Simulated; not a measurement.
# Ga4N4, HSE06: a self-consistent calculation at fixed positions

Program: an electronic-structure code (development build), plane waves with its own PAW datasets. The cell is strained, with displaced atoms. It was generated, and needn't be a real material.

## Input

Lengths are in Å, energies in eV and positions fractional. Keys for the starting density, mixing and convergence are left out.

```yaml
crystal:
  lattice:
    - [4.878166, 2.880531, -0.042127]
    - [-1.6117, 2.855667, -0.018839]
    - [-0.018915, -0.046261, 5.212403]
  atoms:
    - { symbol: Ga, position: [0.167573, 0.521, 0.004223] }
    - { symbol: Ga, position: [0.668444, 0.995302, 0.006738] }
    - { symbol: Ga, position: [0.331657, 0.997994, 0.500648] }
    - { symbol: Ga, position: [0.840852, 0.502186, 0.473919] }
    - { symbol: "N", position: [0.168856, 0.504463, 0.395159] }
    - { symbol: "N", position: [0.664671, 0.999416, 0.389641] }
    - { symbol: "N", position: [0.318369, 0.026051, 0.873876] }
    - { symbol: "N", position: [0.844434, 0.509631, 0.880478] }
kpoints:
  mp_grid: { grid: [2, 4, 3], shift: [0, 0, 0] }
magnetization:
  spin_polarized: false
scf:
  occupations: { method: fermi_dirac }
hamiltonian:
  pseudopotentials: { kind: paw }
  xc: hse06
basis:
  ecutwfc: 420
```

## Result

The hybrid ran on the mesh above. Its free energy and density were then corrected to a 3×6×4 mesh, by adding the change that a PBE run showed between the two meshes.

- Free energy: -16672.9668 eV per cell, -2084.1209 eV per atom (its zero depends on the PAW datasets)
- Valence electrons: 72
- k-points at the start of the run: 14
- Spin: not polarised

Electrons near each atom are the smooth valence density's integral over a sphere (radii in Å: Ga 1.40, N 1.02). The spheres may overlap, only waves up to 11 Å⁻¹ are summed, and the values aren't ionic charges.

| Atom | Electrons |
|---|---|
| Ga 1 | 12.73 |
| Ga 2 | 12.45 |
| Ga 3 | 12.78 |
| Ga 4 | 12.69 |
| N 5 | 5.02 |
| N 6 | 4.98 |
| N 7 | 4.96 |
| N 8 | 4.92 |

Long-wave Fourier components of the smooth valence density, as its integral over the cell times exp(-iG·r), in electrons:

| h k l | d, Å | Re | Im |
|---|---|---|---|
| 1 0 0 | 5.664 | 1.18 | -0.74 |
| 0 0 1 | 5.212 | -0.39 | -1.83 |
| 1 0 -1 | 3.864 | -1.82 | 0.79 |
| 1 0 1 | 3.807 | 2.07 | 0.07 |
| 0 1 0 | 3.278 | 0.04 | 1.50 |
| 1 1 0 | 2.861 | -24.3 | 1.08 |
| 2 0 0 | 2.832 | -24.0 | 0.26 |
| 1 -1 0 | 2.814 | -24.3 | -0.62 |
| 0 1 -1 | 2.789 | -0.46 | -0.46 |
| 0 1 1 | 2.761 | 0.28 | 2.16 |
| 0 0 2 | 2.606 | 34.4 | 13.7 |
| 1 1 -1 | 2.527 | -5.16 | 20.6 |
| 2 0 -1 | 2.504 | 5.29 | -21.3 |
| 1 1 1 | 2.490 | 6.78 | 21.4 |

This state isn't known to be the ground state.
